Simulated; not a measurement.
# O4K2F2S2, PBE: a self-consistent calculation at fixed positions

Program: an electronic-structure code (development build), plane waves with its own PAW datasets. The cell is strained, with displaced atoms. It was generated, and needn't be a real material.

## Input

Lengths are in Å, energies in eV and positions fractional. Keys for the starting density, mixing and convergence are left out.

```yaml
crystal:
  lattice:
    - [6.920979, -0.063053, 0.012312]
    - [-0.051288, 5.637434, -0.042117]
    - [-1.402306, -0.02015, 4.394859]
  atoms:
    - { symbol: O, position: [0.680593, 0.040665, 0.35715] }
    - { symbol: O, position: [0.313078, 0.547592, 0.661775] }
    - { symbol: O, position: [0.314116, 0.979846, 0.675278] }
    - { symbol: O, position: [0.702689, 0.47068, 0.32591] }
    - { symbol: K, position: [0.275523, 0.229808, 0.171532] }
    - { symbol: K, position: [0.703436, 0.710335, 0.857603] }
    - { symbol: F, position: [0.882296, 0.263959, 0.771662] }
    - { symbol: F, position: [0.125532, 0.753884, 0.196087] }
    - { symbol: S, position: [0.818835, 0.227584, 0.432029] }
    - { symbol: S, position: [0.156819, 0.772356, 0.554236] }
kpoints:
  mp_grid: { grid: [3, 3, 4], shift: [0.0, 0.5, 0.0] }
magnetization:
  spin_polarized: false
scf:
  occupations: { method: cold, width: 0.1506 }
  lower_state_search: "off"
hamiltonian:
  pseudopotentials: { kind: paw }
  xc: pbe
basis:
  ecutwfc: 420
```

## Result

- Free energy: -8766.2203 eV per cell, -876.6220 eV per atom (its zero depends on the PAW datasets)
- Energy extrapolated to zero smearing: -8766.2203 eV per cell
- Valence electrons: 68
- k-points at the start of the run: 19
- Spin: not polarised

Electrons near each atom are the smooth valence density's integral over a sphere (radii in Å: O 0.95, K 1.40, F 0.96, S 1.32). The spheres may overlap, only waves up to 11 Å⁻¹ are summed, and the values aren't ionic charges.

| Atom | Electrons |
|---|---|
| O 1 | 6.05 |
| O 2 | 5.67 |
| O 3 | 5.78 |
| O 4 | 5.76 |
| K 5 | 7.83 |
| K 6 | 7.84 |
| F 7 | 6.90 |
| F 8 | 6.80 |
| S 9 | 8.89 |
| S 10 | 7.24 |

Long-wave Fourier components of the smooth valence density, as its integral over the cell times exp(-iG·r), in electrons:

| h k l | d, Å | Re | Im |
|---|---|---|---|
| 1 0 0 | 6.596 | 2.20 | -0.02 |
| 0 1 0 | 5.636 | -0.05 | -0.25 |
| 0 0 1 | 4.397 | -7.91 | -0.37 |
| 1 -1 0 | 4.332 | -6.64 | -2.72 |
| 1 0 -1 | 4.309 | 0.52 | -0.14 |
| 1 1 0 | 4.239 | 6.27 | -3.88 |
| 0 1 -1 | 3.492 | 2.22 | 3.48 |
| 0 1 1 | 3.442 | -5.75 | 0.54 |
| 1 1 -1 | 3.424 | -20.9 | -2.78 |
| 1 -1 -1 | 3.423 | 20.5 | -1.54 |
| 2 0 0 | 3.298 | -25.5 | -1.17 |
| 1 0 1 | 3.235 | 2.13 | -1.22 |
| 2 0 -1 | 3.132 | 19.8 | -3.50 |
| 2 -1 0 | 2.874 | -14.7 | -1.26 |

This state isn't known to be the ground state.
